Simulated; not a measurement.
# N2Zr2, PBE: a self-consistent calculation at fixed positions

Program: an electronic-structure code (development build), plane waves with its own PAW datasets. The cell is disordered. It was generated, and needn't be a real material.

## Input

Lengths are in Å, energies in eV and positions fractional. Keys for the starting density, mixing and convergence are left out.

```yaml
crystal:
  lattice:
    - [4.022124, 0.09837, -0.243373]
    - [0.174557, 2.886508, -2.369554]
    - [0.033136, 0.775174, 3.243463]
  atoms:
    - { symbol: "N", position: [0.070374, 0.961168, 0.730609] }
    - { symbol: "N", position: [0.645097, 0.577191, 0.906458] }
    - { symbol: Zr, position: [0.02478, 0.344751, 0.409598] }
    - { symbol: Zr, position: [0.564078, 0.963666, 0.591134] }
kpoints:
  mp_grid: { grid: [5, 5, 6], shift: [0.5, 0.0, 0.5] }
magnetization:
  spin_polarized: false
scf:
  occupations: { method: fermi_dirac }
  lower_state_search: "off"
hamiltonian:
  pseudopotentials: { kind: paw }
  xc: pbe
basis:
  ecutwfc: 420
```

## Result

- Free energy: -9137.6796 eV per cell, -2284.4199 eV per atom (its zero depends on the PAW datasets)
- Energy extrapolated to zero smearing: -9137.6550 eV per cell
- Valence electrons: 34
- k-points at the start of the run: 75
- Spin: not polarised

Electrons near each atom are the smooth valence density's integral over a sphere (radii in Å: N 1.02, Zr 1.40). The spheres may overlap, only waves up to 11 Å⁻¹ are summed, and the values aren't ionic charges.

| Atom | Electrons |
|---|---|
| N 1 | 5.28 |
| N 2 | 5.07 |
| Zr 3 | 10.88 |
| Zr 4 | 11.10 |

Long-wave Fourier components of the smooth valence density, as its integral over the cell times exp(-iG·r), in electrons:

| h k l | d, Å | Re | Im |
|---|---|---|---|
| 1 0 0 | 4.009 | 1.71 | 3.41 |
| 0 1 0 | 3.349 | 3.18 | -1.37 |
| 0 0 1 | 3.001 | -7.72 | 5.50 |
| 0 1 -1 | 2.966 | 0.11 | -2.35 |
| 1 1 0 | 2.698 | -5.09 | -6.73 |
| 1 1 -1 | 2.482 | 6.81 | -2.47 |
| 1 -1 0 | 2.458 | -0.79 | 3.79 |
| 1 0 1 | 2.405 | -3.38 | -1.92 |
| 1 0 -1 | 2.399 | -0.69 | 4.03 |
| 1 -1 1 | 2.296 | 9.02 | -3.37 |
| 2 0 0 | 2.005 | 6.07 | -6.99 |
| 0 1 1 | 1.867 | -4.97 | 5.28 |
| 0 2 -1 | 1.842 | -1.19 | -8.27 |
| 2 1 0 | 1.796 | 2.67 | -2.74 |

This state isn't known to be the ground state.
